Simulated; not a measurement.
# Li4In4S8, a composed functional: a self-consistent calculation at fixed positions

Program: an electronic-structure code (development build), plane waves with its own PAW datasets. The cell is strained, with displaced atoms. It was generated, and needn't be a real material.

## Input

Lengths are in Å, energies in eV and positions fractional. Keys for the starting density, mixing and convergence are left out.

```yaml
crystal:
  lattice:
    - [6.37937, 0.332647, 0.176925]
    - [0.353868, 6.453683, 0.079057]
    - [0.219995, 0.092408, 7.692698]
  atoms:
    - { symbol: Li, position: [0.576839, 0.088478, 0.386477] }
    - { symbol: Li, position: [0.60002, 0.602033, 0.10902] }
    - { symbol: Li, position: [0.061812, 0.898384, 0.626199] }
    - { symbol: Li, position: [0.075119, 0.402828, 0.876147] }
    - { symbol: In, position: [0.074858, 0.458541, 0.366365] }
    - { symbol: In, position: [0.064866, 0.917806, 0.107953] }
    - { symbol: In, position: [0.568121, 0.555024, 0.611642] }
    - { symbol: In, position: [0.544926, 0.07104, 0.880011] }
    - { symbol: S, position: [0.208153, 0.578099, 0.102831] }
    - { symbol: S, position: [0.209925, 0.08622, 0.384883] }
    - { symbol: S, position: [0.690289, 0.432662, 0.885656] }
    - { symbol: S, position: [0.714509, 0.90291, 0.61467] }
    - { symbol: S, position: [0.679255, 0.426133, 0.364572] }
    - { symbol: S, position: [0.694021, 0.928343, 0.130645] }
    - { symbol: S, position: [0.200017, 0.596229, 0.625164] }
    - { symbol: S, position: [0.180488, 0.062045, 0.867121] }
kpoints:
  mp_grid: { grid: [3, 3, 3], shift: [0.5, 0.5, 0.5] }
magnetization:
  spin_polarized: false
scf:
  occupations: { method: cold, width: 0.0335 }
  lower_state_search: "off"
hamiltonian:
  pseudopotentials: { kind: paw }
  xc: { exchange: r2scan, correlation: pbe }
basis:
  ecutwfc: 500
```

## Result

- Free energy: -30529.4624 eV per cell, -1908.0914 eV per atom (its zero depends on the PAW datasets)
- Energy extrapolated to zero smearing: -30529.4624 eV per cell
- Valence electrons: 112
- k-points at the start of the run: 14
- Spin: not polarised

Electrons near each atom are the smooth valence density's integral over a sphere (radii in Å: Li 1.40, In 1.40, S 1.32). The spheres may overlap, only waves up to 11 Å⁻¹ are summed, and the values aren't ionic charges.

| Atom | Electrons |
|---|---|
| Li 1 | 3.21 |
| Li 2 | 3.39 |
| Li 3 | 3.49 |
| Li 4 | 3.09 |
| In 5 | 11.59 |
| In 6 | 11.83 |
| In 7 | 11.86 |
| In 8 | 11.59 |
| S 9 | 5.61 |
| S 10 | 5.39 |
| S 11 | 5.49 |
| S 12 | 5.47 |
| S 13 | 5.63 |
| S 14 | 5.59 |
| S 15 | 5.59 |
| S 16 | 5.69 |

Long-wave Fourier components of the smooth valence density, as the integral over the cell of the density times exp(-iG·r), in electrons:

| h k l | d, Å | Re | Im |
|---|---|---|---|
| 0 0 1 | 7.682 | 1.07 | -0.05 |
| 0 1 0 | 6.426 | -1.42 | 3.34 |
| 1 0 0 | 6.344 | -1.00 | -1.35 |
| 1 0 1 | 5.028 | -5.36 | -18.9 |
| 0 1 1 | 4.978 | 21.2 | 1.54 |
| 0 1 -1 | 4.881 | 19.9 | -2.06 |
| 1 1 0 | 4.774 | 0.76 | 2.95 |
| 1 0 -1 | 4.766 | 7.89 | 16.6 |
| 1 -1 0 | 4.293 | 0.45 | -4.12 |
| 1 1 1 | 4.160 | 4.73 | 7.11 |
| 1 1 -1 | 3.957 | 0.54 | 3.66 |
| 0 0 2 | 3.841 | 5.08 | 0.32 |
| 1 -1 1 | 3.786 | -2.16 | -5.23 |
| 1 -1 -1 | 3.711 | -5.23 | -8.52 |

This state isn't known to be the ground state.
